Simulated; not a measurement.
# CsCl, PBE: a self-consistent calculation at fixed positions

Program: an electronic-structure code (development build), plane waves with its own PAW datasets. The cell is a known structure type with other elements put in, at an estimated volume. It was generated, and needn't be a real material.

## Input

Lengths are in Å, energies in eV and positions fractional. Keys for the starting density, mixing and convergence are left out.

```yaml
crystal:
  lattice:
    - [0.0, 3.247991, 3.247991]
    - [3.247991, 0.0, 3.247991]
    - [3.247991, 3.247991, 0.0]
  atoms:
    - { symbol: Cs, position: [0.0, 0.0, 0.0] }
    - { symbol: Cl, position: [0.5, 0.5, 0.5] }
kpoints:
  mp_grid: { grid: [5, 5, 5], shift: [0.0, 0.0, 0.0] }
magnetization:
  spin_polarized: false
scf:
  occupations: { method: fermi_dirac }
  lower_state_search: "off"
hamiltonian:
  pseudopotentials: { kind: paw }
  xc: pbe
basis:
  ecutwfc: 420
```

## Result

- Free energy: -6753.9358 eV per cell, -3376.9679 eV per atom (its zero depends on the PAW datasets)
- Energy extrapolated to zero smearing: -6753.9358 eV per cell
- Valence electrons: 16
- k-points at the start of the run: 10
- Spin: not polarised

Electrons near each atom are the smooth valence density's integral over a sphere (radii in Å: Cs 1.40, Cl 1.28). The spheres may overlap, only waves up to 11 Å⁻¹ are summed, and the values aren't ionic charges.

| Atom | Electrons |
|---|---|
| Cs 1 | 6.73 |
| Cl 2 | 6.27 |

Long-wave Fourier components of the smooth valence density, as its integral over the cell times exp(-iG·r), in electrons:

| h k l | d, Å | Re | Im |
|---|---|---|---|
| 0 0 1 | 3.751 | -0.30 | 0.00 |
| 0 1 0 | 3.751 | -0.30 | 0.00 |
| 1 0 0 | 3.751 | -0.30 | 0.00 |
| 1 1 1 | 3.751 | -0.30 | 0.00 |
| 0 1 1 | 3.248 | 7.52 | 0.00 |
| 1 0 1 | 3.248 | 7.52 | 0.00 |
| 1 1 0 | 3.248 | 7.52 | 0.00 |
| 0 1 -1 | 2.297 | 3.44 | 0.00 |
| 1 0 -1 | 2.297 | 3.44 | 0.00 |
| 1 1 2 | 2.297 | 3.44 | 0.00 |
| 1 2 1 | 2.297 | 3.44 | 0.00 |
| 1 -1 0 | 2.297 | 3.44 | 0.00 |
| 2 1 1 | 2.297 | 3.44 | 0.00 |
| 0 1 2 | 1.959 | -0.73 | 0.00 |

This state isn't known to be the ground state.
